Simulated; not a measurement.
# Na4Br8Cr2, r2SCAN: a self-consistent calculation at fixed positions

Program: an electronic-structure code (development build), plane waves with its own PAW datasets. The cell is a known structure type with other elements put in, at an estimated volume. It was generated, and needn't be a real material.

## Input

Lengths are in Å, energies in eV and positions fractional. Keys for the starting density, mixing and convergence are left out.

```yaml
crystal:
  lattice:
    - [4.117206, 0.0, 0.0]
    - [0.0, 12.109645, 0.0]
    - [-0.312831, 0.0, 7.266895]
  atoms:
    - { symbol: Na, position: [0.5153, 0.179, 0.4035] }
    - { symbol: Na, position: [0.4847, 0.679, 0.0965] }
    - { symbol: Na, position: [0.4847, 0.821, 0.5965] }
    - { symbol: Na, position: [0.5153, 0.321, 0.9035] }
    - { symbol: Br, position: [0.0064, 0.1963, 0.121] }
    - { symbol: Br, position: [0.9936, 0.6963, 0.379] }
    - { symbol: Br, position: [0.9936, 0.8037, 0.879] }
    - { symbol: Br, position: [0.0064, 0.3037, 0.621] }
    - { symbol: Cr, position: [0.0, 0.0, 0.0] }
    - { symbol: Cr, position: [0.0, 0.5, 0.5] }
    - { symbol: Br, position: [0.4433, 0.9528, 0.2479] }
    - { symbol: Br, position: [0.5567, 0.4528, 0.2521] }
    - { symbol: Br, position: [0.5567, 0.0472, 0.7521] }
    - { symbol: Br, position: [0.4433, 0.5472, 0.7479] }
kpoints:
  mp_grid: { grid: [5, 2, 3], shift: [0.0, 0.5, 0.0] }
magnetization:
  spin_polarized: false
scf:
  occupations: { method: fermi_dirac }
  lower_state_search: "off"
hamiltonian:
  pseudopotentials: { kind: paw }
  xc: r2scan
basis:
  ecutwfc: 500
```

## Result

- Free energy: -35076.5089 eV per cell, -2505.4649 eV per atom (its zero depends on the PAW datasets)
- Energy extrapolated to zero smearing: -35076.1775 eV per cell
- Valence electrons: 120
- k-points at the start of the run: 8
- Spin: not polarised

Electrons near each atom are the smooth valence density's integral over a sphere (radii in Å: Na 1.40, Br 1.40, Cr 1.40). The spheres may overlap, only waves up to 11 Å⁻¹ are summed, and the values aren't ionic charges.

| Atom | Electrons |
|---|---|
| Na 1 | 8.22 |
| Na 2 | 8.22 |
| Na 3 | 8.22 |
| Na 4 | 8.22 |
| Br 5 | 6.17 |
| Br 6 | 6.17 |
| Br 7 | 6.17 |
| Br 8 | 6.17 |
| Cr 9 | 12.94 |
| Cr 10 | 12.94 |
| Br 11 | 6.13 |
| Br 12 | 6.13 |
| Br 13 | 6.13 |
| Br 14 | 6.13 |

Long-wave Fourier components of the smooth valence density, as its integral over the cell times exp(-iG·r), in electrons:

| h k l | d, Å | Re | Im |
|---|---|---|---|
| 0 1 1 | 6.231 | 19.3 | 0.00 |
| 0 1 -1 | 6.231 | 19.3 | 0.00 |
| 0 2 0 | 6.055 | 5.54 | 0.00 |
| 0 2 1 | 4.652 | -11.0 | 0.00 |
| 0 2 -1 | 4.652 | 11.0 | 0.00 |
| 1 0 0 | 4.113 | -6.34 | 0.00 |
| 1 1 0 | 3.895 | 3.61 | 0.00 |
| 1 -1 0 | 3.895 | -3.61 | 0.00 |
| 0 0 2 | 3.633 | 15.9 | 0.00 |
| 0 3 1 | 3.529 | 33.8 | 0.00 |
| 0 3 -1 | 3.529 | 33.8 | 0.00 |
| 1 1 -1 | 3.493 | 38.1 | 0.00 |
| 1 -1 -1 | 3.493 | 38.1 | 0.00 |
| 0 1 2 | 3.480 | 9.95 | 0.00 |

This state isn't known to be the ground state.
